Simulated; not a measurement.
# Ga2O6La2, r2SCAN: a self-consistent calculation at fixed positions

Program: an electronic-structure code (development build), plane waves with its own PAW datasets. The cell is strained, with displaced atoms. It was generated, and needn't be a real material.

## Input

Lengths are in Å, energies in eV and positions fractional. Keys for the starting density, mixing and convergence are left out.

```yaml
crystal:
  lattice:
    - [2.800104, 1.565708, 4.479289]
    - [-2.696552, 1.562091, 4.416488]
    - [0.048643, -3.235759, 4.486472]
  atoms:
    - { symbol: Ga, position: [0.023845, 0.995036, 0.995394] }
    - { symbol: Ga, position: [0.48716, 0.487809, 0.520168] }
    - { symbol: O, position: [0.800061, 0.690769, 0.243656] }
    - { symbol: O, position: [0.247613, 0.806179, 0.702991] }
    - { symbol: O, position: [0.688319, 0.243911, 0.808859] }
    - { symbol: O, position: [0.201765, 0.302002, 0.749676] }
    - { symbol: O, position: [0.767331, 0.199395, 0.298021] }
    - { symbol: O, position: [0.302519, 0.759803, 0.201649] }
    - { symbol: La, position: [0.22878, 0.267182, 0.254411] }
    - { symbol: La, position: [0.740034, 0.757813, 0.752039] }
kpoints:
  mp_grid: { grid: [4, 4, 4], shift: [0.0, 0.0, 0.5] }
magnetization:
  spin_polarized: false
scf:
  occupations: { method: fermi_dirac }
  lower_state_search: "off"
hamiltonian:
  pseudopotentials: { kind: paw }
  xc: r2scan
basis:
  ecutwfc: 500
```

## Result

- Free energy: -23535.0159 eV per cell, -2353.5016 eV per atom (its zero depends on the PAW datasets)
- Energy extrapolated to zero smearing: -23535.0159 eV per cell
- Valence electrons: 84
- k-points at the start of the run: 32
- Spin: not polarised

Electrons near each atom are the smooth valence density's integral over a sphere (radii in Å: Ga 1.40, O 0.95, La 1.40). The spheres may overlap, only waves up to 11 Å⁻¹ are summed, and the values aren't ionic charges.

| Atom | Electrons |
|---|---|
| Ga 1 | 13.16 |
| Ga 2 | 13.20 |
| O 3 | 5.76 |
| O 4 | 5.80 |
| O 5 | 5.76 |
| O 6 | 5.83 |
| O 7 | 5.77 |
| O 8 | 5.79 |
| La 9 | 8.16 |
| La 10 | 8.11 |

Long-wave Fourier components of the smooth valence density, as the integral over the cell of the density times exp(-iG·r), in electrons:

| h k l | d, Å | Re | Im |
|---|---|---|---|
| 0 0 1 | 4.541 | 0.59 | 1.50 |
| 1 0 0 | 4.512 | 0.54 | -2.51 |
| 1 1 1 | 4.459 | -1.72 | -1.21 |
| 0 1 0 | 4.451 | 0.05 | -0.61 |
| 1 0 1 | 3.933 | 17.9 | -2.91 |
| 1 1 0 | 3.870 | 17.6 | -0.48 |
| 0 1 1 | 3.864 | 18.0 | 1.43 |
| 1 0 -1 | 2.767 | 13.8 | 2.06 |
| 1 1 2 | 2.765 | 16.2 | -0.01 |
| 0 1 -1 | 2.763 | 14.7 | 1.10 |
| 2 1 1 | 2.754 | 16.1 | -1.79 |
| 1 -1 0 | 2.748 | 14.4 | -0.62 |
| 1 2 1 | 2.703 | 16.1 | -0.11 |
| 1 0 2 | 2.376 | -9.05 | 0.93 |

This state isn't known to be the ground state.
